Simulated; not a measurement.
# NdLi, PBE: a self-consistent calculation at fixed positions

Program: an electronic-structure code (development build), plane waves with its own PAW datasets. The cell is a known structure type with other elements put in, then strained and with its atoms displaced. It was generated, and needn't be a real material.

## Input

Lengths are in Å, energies in eV and positions fractional. Keys for the starting density, mixing and convergence are left out.

```yaml
crystal:
  lattice:
    - [1.609394, 2.795905, 0.006142]
    - [-1.606736, 2.79437, 0.010999]
    - [-0.007282, 0.014839, 4.851512]
  atoms:
    - { symbol: Nd, position: [0.330818, 0.312525, 0.516653] }
    - { symbol: Li, position: [0.968205, 0.999188, 0.985623] }
kpoints:
  mp_grid: { grid: [6, 6, 4], shift: [0.0, 0.5, 0.0] }
magnetization:
  spin_polarized: false
scf:
  occupations: { method: fermi_dirac }
  lower_state_search: "off"
hamiltonian:
  pseudopotentials: { kind: paw }
  xc: pbe
basis:
  ecutwfc: 420
```

## Result

- Free energy: -7533.7089 eV per cell, -3766.8544 eV per atom (its zero depends on the PAW datasets)
- Energy extrapolated to zero smearing: -7533.4808 eV per cell
- Valence electrons: 17
- k-points at the start of the run: 72
- Spin: not polarised

Electrons near each atom are the smooth valence density's integral over a sphere (radii in Å: Nd 1.40, Li 1.40). The spheres may overlap, only waves up to 11 Å⁻¹ are summed, and the values aren't ionic charges.

| Atom | Electrons |
|---|---|
| Nd 1 | 11.78 |
| Li 2 | 2.76 |

Long-wave Fourier components of the smooth valence density, as its integral over the cell times exp(-iG·r), in electrons:

| h k l | d, Å | Re | Im |
|---|---|---|---|
| 0 0 1 | 4.851 | -7.73 | 1.29 |
| 1 1 0 | 2.795 | -1.90 | 4.91 |
| 1 0 0 | 2.789 | -1.10 | -4.71 |
| 0 1 0 | 2.787 | -0.47 | -5.35 |
| 1 1 1 | 2.428 | 4.08 | -3.55 |
| 0 0 2 | 2.426 | 6.30 | -0.73 |
| 0 1 1 | 2.422 | 3.84 | 4.35 |
| 1 0 1 | 2.418 | 4.24 | 4.35 |
| 1 0 -1 | 2.417 | 3.44 | 4.51 |
| 1 1 -1 | 2.416 | 4.88 | -3.22 |
| 0 1 -1 | 2.410 | 2.92 | 4.37 |
| 1 1 2 | 1.838 | 0.21 | 2.73 |
| 0 1 2 | 1.835 | -0.01 | -1.76 |
| 1 0 2 | 1.831 | -0.30 | -1.31 |

This state isn't known to be the ground state.
